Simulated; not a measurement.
# I6PdRb2, PBEsol with spin-orbit coupling: a self-consistent calculation at fixed positions

Program: an electronic-structure code (development build), plane waves with its own PAW datasets. The cell matches entry 1526585 of the Crystallography Open Database, at 0.985 times its volume per atom.

## Input

Lengths are in Å, energies in eV and positions fractional. Keys for the starting density, mixing and convergence are left out.

```yaml
crystal:
  lattice:
    - [0.0, 5.565147, 5.565147]
    - [5.565147, 0.0, 5.565147]
    - [5.565147, 5.565147, 0.0]
  atoms:
    - { symbol: I, position: [0.762, 0.238, 0.238] }
    - { symbol: I, position: [0.238, 0.762, 0.238] }
    - { symbol: I, position: [0.238, 0.762, 0.762] }
    - { symbol: I, position: [0.762, 0.238, 0.762] }
    - { symbol: I, position: [0.238, 0.238, 0.762] }
    - { symbol: I, position: [0.762, 0.762, 0.238] }
    - { symbol: Pd, position: [0.0, 0.0, 0.0] }
    - { symbol: Rb, position: [0.25, 0.25, 0.25] }
    - { symbol: Rb, position: [0.75, 0.75, 0.75] }
kpoints:
  mp_grid: { grid: [3, 3, 3], shift: [0.0, 0.0, 0.0] }
magnetization:
  noncollinear: true
  spin_orbit: true
scf:
  occupations: { method: fermi_dirac }
hamiltonian:
  pseudopotentials: { kind: paw_fr }
  xc: pbesol
basis:
  ecutwfc: 420
```

## Result

- Free energy: -57962.1583 eV per cell, -6440.2398 eV per atom (its zero depends on the PAW datasets)
- Energy extrapolated to zero smearing: -57962.1167 eV per cell
- Valence electrons: 138
- k-points at the start of the run: 4
- Spin: spinor wavefunctions, with every site's spin moment under 0.01 μB

Electrons near each atom are the smooth valence density's integral over a sphere (radii in Å: I 1.40, Pd 1.40, Rb 1.40). The spheres may overlap, only waves up to 11 Å⁻¹ are summed, and the values aren't ionic charges.

| Atom | Electrons |
|---|---|
| I 1 | 15.08 |
| I 2 | 15.08 |
| I 3 | 15.08 |
| I 4 | 15.08 |
| I 5 | 15.08 |
| I 6 | 15.08 |
| Pd 7 | 17.40 |
| Rb 8 | 7.44 |
| Rb 9 | 7.44 |

Long-wave Fourier components of the smooth valence density, as its integral over the cell times exp(-iG·r), in electrons:

| h k l | d, Å | Re | Im |
|---|---|---|---|
| 0 0 1 | 6.426 | 22.9 | 0.00 |
| 0 1 0 | 6.426 | 22.9 | 0.00 |
| 1 0 0 | 6.426 | 22.9 | 0.00 |
| 1 1 1 | 6.426 | 22.9 | 0.00 |
| 0 1 1 | 5.565 | 30.8 | 0.00 |
| 1 0 1 | 5.565 | 30.8 | 0.00 |
| 1 1 0 | 5.565 | 30.8 | 0.00 |
| 1 2 1 | 3.935 | 0.44 | 0.00 |
| 2 1 1 | 3.935 | 0.44 | 0.00 |
| 0 1 -1 | 3.935 | 0.44 | 0.00 |
| 1 0 -1 | 3.935 | 0.44 | 0.00 |
| 1 1 2 | 3.935 | 0.44 | 0.00 |
| 1 -1 0 | 3.935 | 0.44 | 0.00 |
| 0 1 2 | 3.356 | 10.9 | 0.00 |

This state isn't known to be the ground state.
